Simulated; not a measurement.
# F12K2Nb2, LDA: a self-consistent calculation at fixed positions

Program: an electronic-structure code (development build), plane waves with its own PAW datasets. The cell is strained, with displaced atoms. It was generated, and needn't be a real material.

## Input

Lengths are in Å, energies in eV and positions fractional. Keys for the starting density, mixing and convergence are left out.

```yaml
crystal:
  lattice:
    - [5.295313, 0.019755, -0.109994]
    - [0.019755, 4.763291, 0.12875]
    - [-0.213405, 0.249794, 10.100626]
  atoms:
    - { symbol: F, position: [0.28889, 0.128132, 0.112058] }
    - { symbol: F, position: [0.12078, 0.726594, 0.882714] }
    - { symbol: F, position: [0.721826, 0.875728, 0.109198] }
    - { symbol: F, position: [0.86614, 0.282692, 0.884213] }
    - { symbol: F, position: [0.722192, 0.126897, 0.609245] }
    - { symbol: F, position: [0.866219, 0.724959, 0.389612] }
    - { symbol: F, position: [0.284482, 0.869893, 0.613913] }
    - { symbol: F, position: [0.125602, 0.27639, 0.388939] }
    - { symbol: F, position: [0.291106, 0.718346, 0.249257] }
    - { symbol: F, position: [0.706776, 0.705054, 0.751903] }
    - { symbol: F, position: [0.708615, 0.291329, 0.251617] }
    - { symbol: F, position: [0.283945, 0.288979, 0.751832] }
    - { symbol: K, position: [0.494783, 0.503769, 0.999007] }
    - { symbol: K, position: [0.494912, 0.495033, 0.503178] }
    - { symbol: Nb, position: [0.992876, 0.993282, 0.245725] }
    - { symbol: Nb, position: [0.999437, 0.002037, 0.755228] }
kpoints:
  mp_grid: { grid: [4, 4, 2], shift: [0.5, 0.0, 0.5] }
magnetization:
  spin_polarized: false
scf:
  occupations: { method: fermi_dirac, width: 0.011 }
  lower_state_search: "off"
hamiltonian:
  pseudopotentials: { kind: paw }
  xc: lda
basis:
  ecutwfc: 420
```

## Result

- Free energy: -21413.2112 eV per cell, -1338.3257 eV per atom (its zero depends on the PAW datasets)
- Energy extrapolated to zero smearing: -21413.2112 eV per cell
- Valence electrons: 128
- k-points at the start of the run: 16
- Spin: not polarised

Electrons near each atom are the smooth valence density's integral over a sphere (radii in Å: F 0.96, K 1.40, Nb 1.40). The spheres may overlap, only waves up to 11 Å⁻¹ are summed, and the values aren't ionic charges.

| Atom | Electrons |
|---|---|
| F 1 | 6.62 |
| F 2 | 6.69 |
| F 3 | 6.63 |
| F 4 | 6.62 |
| F 5 | 6.63 |
| F 6 | 6.61 |
| F 7 | 6.59 |
| F 8 | 6.60 |
| F 9 | 6.63 |
| F 10 | 6.62 |
| F 11 | 6.62 |
| F 12 | 6.63 |
| K 13 | 7.88 |
| K 14 | 7.90 |
| Nb 15 | 11.09 |
| Nb 16 | 11.27 |

Long-wave Fourier components of the smooth valence density, as its integral over the cell times exp(-iG·r), in electrons:

| h k l | d, Å | Re | Im |
|---|---|---|---|
| 0 0 1 | 10.084 | 0.47 | 0.67 |
| 1 0 0 | 5.292 | 11.3 | 0.62 |
| 0 0 2 | 5.042 | -22.7 | 0.34 |
| 1 0 -1 | 4.769 | -0.18 | -0.42 |
| 0 1 0 | 4.758 | 12.1 | 0.22 |
| 1 0 1 | 4.606 | 0.63 | 0.51 |
| 0 1 1 | 4.392 | 0.72 | -0.40 |
| 0 1 -1 | 4.220 | 0.34 | 1.16 |
| 1 0 -2 | 3.730 | -19.4 | -21.4 |
| 1 0 2 | 3.576 | -20.1 | 21.2 |
| 1 1 0 | 3.555 | 22.1 | 0.36 |
| 0 1 2 | 3.554 | -18.4 | -20.5 |
| 1 -1 0 | 3.522 | 21.9 | -0.02 |
| 1 -1 -1 | 3.396 | 0.72 | -1.34 |

This state isn't known to be the ground state.
